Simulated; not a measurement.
# Os2B4, a composed functional: a self-consistent calculation at fixed positions

Program: an electronic-structure code (development build), plane waves with its own PAW datasets. The cell is strained, with displaced atoms. It was generated, and needn't be a real material.

## Input

Lengths are in Å, energies in eV and positions fractional. Keys for the starting density, mixing and convergence are left out.

```yaml
crystal:
  lattice:
    - [4.926612, -0.010845, -0.011775]
    - [-0.00665, 2.80451, -0.060918]
    - [-0.010246, -0.086455, 4.122552]
  atoms:
    - { symbol: Os, position: [0.02814, 0.936627, 0.135478], spin: 2.0 }
    - { symbol: Os, position: [0.485131, 0.486381, 0.914077], spin: 2.0 }
    - { symbol: B, position: [0.803605, 0.985186, 0.669915] }
    - { symbol: B, position: [0.161227, 0.961201, 0.662076] }
    - { symbol: B, position: [0.300107, 0.506153, 0.394316] }
    - { symbol: B, position: [0.702746, 0.513968, 0.318265] }
kpoints:
  mp_grid: { grid: [2, 4, 3], shift: [0, 0, 0] }
magnetization:
  spin_polarized: true
scf:
  occupations: { method: fermi_dirac }
hamiltonian:
  pseudopotentials: { kind: paw }
  xc:
    exchange: pbe
    correlation: pbe
    exx: { coeff: 0.1, omega: 0.337 }
basis:
  ecutwfc: 420
```

## Result

The hybrid ran on the mesh above. Its free energy and density were then corrected to a 4×6×5 mesh, by adding the change that a PBE run showed between the two meshes.

- Free energy: -23392.8959 eV per cell, -3898.8160 eV per atom (its zero depends on the PAW datasets)
- Valence electrons: 44
- k-points at the start of the run: 14
- Spin: collinear, with every site's spin moment under 0.01 μB

Electrons near each atom are the smooth valence density's integral over a sphere (radii in Å: Os 1.40, B 1.15). The spheres may overlap, only waves up to 11 Å⁻¹ are summed, and the values aren't ionic charges.

| Atom | Electrons |
|---|---|
| Os 1 | 15.46 |
| Os 2 | 15.34 |
| B 3 | 3.04 |
| B 4 | 3.38 |
| B 5 | 3.27 |
| B 6 | 3.20 |

Long-wave Fourier components of the smooth valence density, as the integral over the cell of the density times exp(-iG·r), in electrons:

| h k l | d, Å | Re | Im |
|---|---|---|---|
| 1 0 0 | 4.926 | 0.41 | -3.23 |
| 0 0 1 | 4.120 | 13.4 | -2.40 |
| 1 0 -1 | 3.168 | -1.58 | 8.86 |
| 1 0 1 | 3.152 | -2.64 | -11.5 |
| 0 1 0 | 2.803 | -0.67 | 3.17 |
| 2 0 0 | 2.463 | 11.1 | -1.44 |
| 1 -1 0 | 2.441 | 14.2 | -3.84 |
| 1 1 0 | 2.431 | 15.1 | 3.00 |
| 0 1 -1 | 2.365 | -3.67 | 6.35 |
| 0 1 1 | 2.272 | 0.55 | -4.19 |
| 1 -1 1 | 2.133 | 5.15 | -2.81 |
| 1 1 -1 | 2.131 | 7.90 | 2.40 |
| 2 0 -1 | 2.119 | 11.1 | 0.54 |
| 2 0 1 | 2.110 | 7.14 | -1.44 |

This state isn't known to be the ground state.
